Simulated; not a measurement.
# O8Ge2Bi4, PBE: a self-consistent calculation at fixed positions

Program: an electronic-structure code (development build), plane waves with its own PAW datasets. The cell is a known structure type with other elements put in, at an estimated volume. It was generated, and needn't be a real material.

## Input

Lengths are in Å, energies in eV and positions fractional. Keys for the starting density, mixing and convergence are left out.

```yaml
crystal:
  lattice:
    - [-3.403199, 5.461199, 0.0]
    - [3.403199, 0.0, 5.919392]
    - [3.403199, 5.461199, 0.0]
  atoms:
    - { symbol: O, position: [0.2911, 0.084, 0.1729] }
    - { symbol: O, position: [0.7929, 0.084, 0.2431] }
    - { symbol: O, position: [0.2431, 0.416, 0.7929] }
    - { symbol: O, position: [0.1729, 0.416, 0.2911] }
    - { symbol: O, position: [0.7089, 0.916, 0.8271] }
    - { symbol: O, position: [0.2071, 0.916, 0.7569] }
    - { symbol: O, position: [0.7569, 0.584, 0.2071] }
    - { symbol: O, position: [0.8271, 0.584, 0.7089] }
    - { symbol: Ge, position: [0.125, 0.25, 0.125] }
    - { symbol: Ge, position: [0.875, 0.75, 0.875] }
    - { symbol: Bi, position: [0.4472, 0.25, 0.4472] }
    - { symbol: Bi, position: [0.8028, 0.25, 0.8028] }
    - { symbol: Bi, position: [0.5528, 0.75, 0.5528] }
    - { symbol: Bi, position: [0.1972, 0.75, 0.1972] }
kpoints:
  mp_grid: { grid: [4, 3, 4], shift: [0.5, 0.0, 0.5] }
magnetization:
  spin_polarized: false
scf:
  occupations: { method: fermi_dirac }
  lower_state_search: "off"
hamiltonian:
  pseudopotentials: { kind: paw }
  xc: pbe
basis:
  ecutwfc: 420
```

## Result

- Free energy: -62707.7756 eV per cell, -4479.1268 eV per atom (its zero depends on the PAW datasets)
- Energy extrapolated to zero smearing: -62707.7020 eV per cell
- Valence electrons: 136
- k-points at the start of the run: 16
- Spin: not polarised

Electrons near each atom are the smooth valence density's integral over a sphere (radii in Å: O 0.95, Ge 1.40, Bi 1.40). The spheres may overlap, only waves up to 11 Å⁻¹ are summed, and the values aren't ionic charges.

| Atom | Electrons |
|---|---|
| O 1 | 5.71 |
| O 2 | 5.71 |
| O 3 | 5.71 |
| O 4 | 5.71 |
| O 5 | 5.71 |
| O 6 | 5.71 |
| O 7 | 5.71 |
| O 8 | 5.71 |
| Ge 9 | 14.47 |
| Ge 10 | 14.47 |
| Bi 11 | 12.75 |
| Bi 12 | 12.75 |
| Bi 13 | 12.75 |
| Bi 14 | 12.75 |

Long-wave Fourier components of the smooth valence density, as its integral over the cell times exp(-iG·r), in electrons:

| h k l | d, Å | Re | Im |
|---|---|---|---|
| 0 0 1 | 5.191 | 8.04 | 0.00 |
| 0 1 1 | 5.191 | -8.04 | 0.00 |
| 1 0 0 | 5.191 | 8.04 | 0.00 |
| 1 -1 0 | 5.191 | 8.04 | 0.00 |
| 1 1 1 | 4.014 | -1.72 | 0.00 |
| 1 -1 1 | 4.014 | 1.72 | 0.00 |
| 0 1 -1 | 3.259 | 16.3 | 0.00 |
| 0 2 1 | 3.259 | -16.3 | 0.00 |
| 1 1 0 | 3.259 | -16.3 | 0.00 |
| 1 -2 0 | 3.259 | -16.3 | 0.00 |
| 1 0 2 | 3.099 | -38.9 | 0.00 |
| 1 1 2 | 3.099 | -38.9 | 0.00 |
| 2 0 1 | 3.099 | -38.9 | 0.00 |
| 2 -1 1 | 3.099 | 38.9 | 0.00 |

This state isn't known to be the ground state.
